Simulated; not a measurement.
# Si2Al2YC4H4, a composed functional: a self-consistent calculation at fixed positions

Program: an electronic-structure code (development build), plane waves with its own PAW datasets. The cell is a stack of two films. It was generated, and needn't be a real material.

## Input

Lengths are in Å, energies in eV and positions fractional. Keys for the starting density, mixing and convergence are left out.

```yaml
crystal:
  lattice:
    - [4.1471, 0.079657, -0.090162]
    - [0.122649, 6.212983, 0.080754]
    - [-0.178957, 0.104099, 7.993452]
  atoms:
    - { symbol: Si, position: [0.722893, 0.876672, 0.384132] }
    - { symbol: Si, position: [0.218522, 0.355944, 0.232143] }
    - { symbol: Al, position: [0.722021, 0.262406, 0.383115] }
    - { symbol: Al, position: [0.209799, 0.97381, 0.225378] }
    - { symbol: "Y", position: [0.710096, 0.620831, 0.073843] }
    - { symbol: C, position: [0.510779, 0.017626, 0.691367] }
    - { symbol: C, position: [0.674581, 0.88827, 0.617939] }
    - { symbol: C, position: [0.135197, 0.523928, 0.851636] }
    - { symbol: C, position: [0.965338, 0.393907, 0.925347] }
    - { symbol: H, position: [0.356529, 0.12188, 0.755186] }
    - { symbol: H, position: [0.807813, 0.786811, 0.549945] }
    - { symbol: H, position: [0.284414, 0.625846, 0.781553] }
    - { symbol: H, position: [0.893923, 0.285911, 0.512439] }
kpoints:
  mp_grid: { grid: [4, 3, 3], shift: [0.0, 0.5, 0.0] }
magnetization:
  spin_polarized: false
scf:
  occupations: { method: fermi_dirac, width: 0.0489 }
  lower_state_search: "off"
hamiltonian:
  pseudopotentials: { kind: paw }
  xc: { exchange: { slater: 0.26, rpw86: 0.74 }, correlation: pbesol }
basis:
  ecutwfc: 420
```

## Result

- Free energy: -7250.1989 eV per cell, -557.7076 eV per atom (its zero depends on the PAW datasets)
- Energy extrapolated to zero smearing: -7250.1795 eV per cell
- Valence electrons: 45
- k-points at the start of the run: 19
- Spin: not polarised

Electrons near each atom are the smooth valence density's integral over a sphere (radii in Å: Si 1.40, Al 1.40, Y 1.40, C 1.06, H 0.66). The spheres may overlap, only waves up to 11 Å⁻¹ are summed, and the values aren't ionic charges.

| Atom | Electrons |
|---|---|
| Si 1 | 4.00 |
| Si 2 | 3.43 |
| Al 3 | 2.77 |
| Al 4 | 2.19 |
| Y 5 | 9.01 |
| C 6 | 4.47 |
| C 7 | 4.75 |
| C 8 | 4.48 |
| C 9 | 4.26 |
| H 10 | 0.86 |
| H 11 | 1.04 |
| H 12 | 0.85 |
| H 13 | 0.83 |

Long-wave Fourier components of the smooth valence density, as its integral over the cell times exp(-iG·r), in electrons:

| h k l | d, Å | Re | Im |
|---|---|---|---|
| 0 0 1 | 7.986 | 4.89 | -1.23 |
| 0 1 0 | 6.208 | -4.43 | 4.12 |
| 0 1 1 | 4.967 | -13.5 | 4.28 |
| 0 1 -1 | 4.838 | -13.7 | -0.59 |
| 1 0 0 | 4.142 | -0.47 | 8.10 |
| 0 0 2 | 3.993 | 0.30 | -3.07 |
| 1 0 -1 | 3.746 | 1.23 | -0.03 |
| 1 0 1 | 3.611 | 5.87 | -1.25 |
| 1 1 0 | 3.510 | -13.0 | -2.93 |
| 0 1 2 | 3.401 | 0.70 | -1.19 |
| 1 -1 0 | 3.384 | -0.81 | 3.76 |
| 0 1 -2 | 3.317 | -9.80 | 5.83 |
| 1 1 -1 | 3.241 | 2.22 | -2.52 |
| 1 1 1 | 3.187 | -5.39 | -9.26 |

This state isn't known to be the ground state.
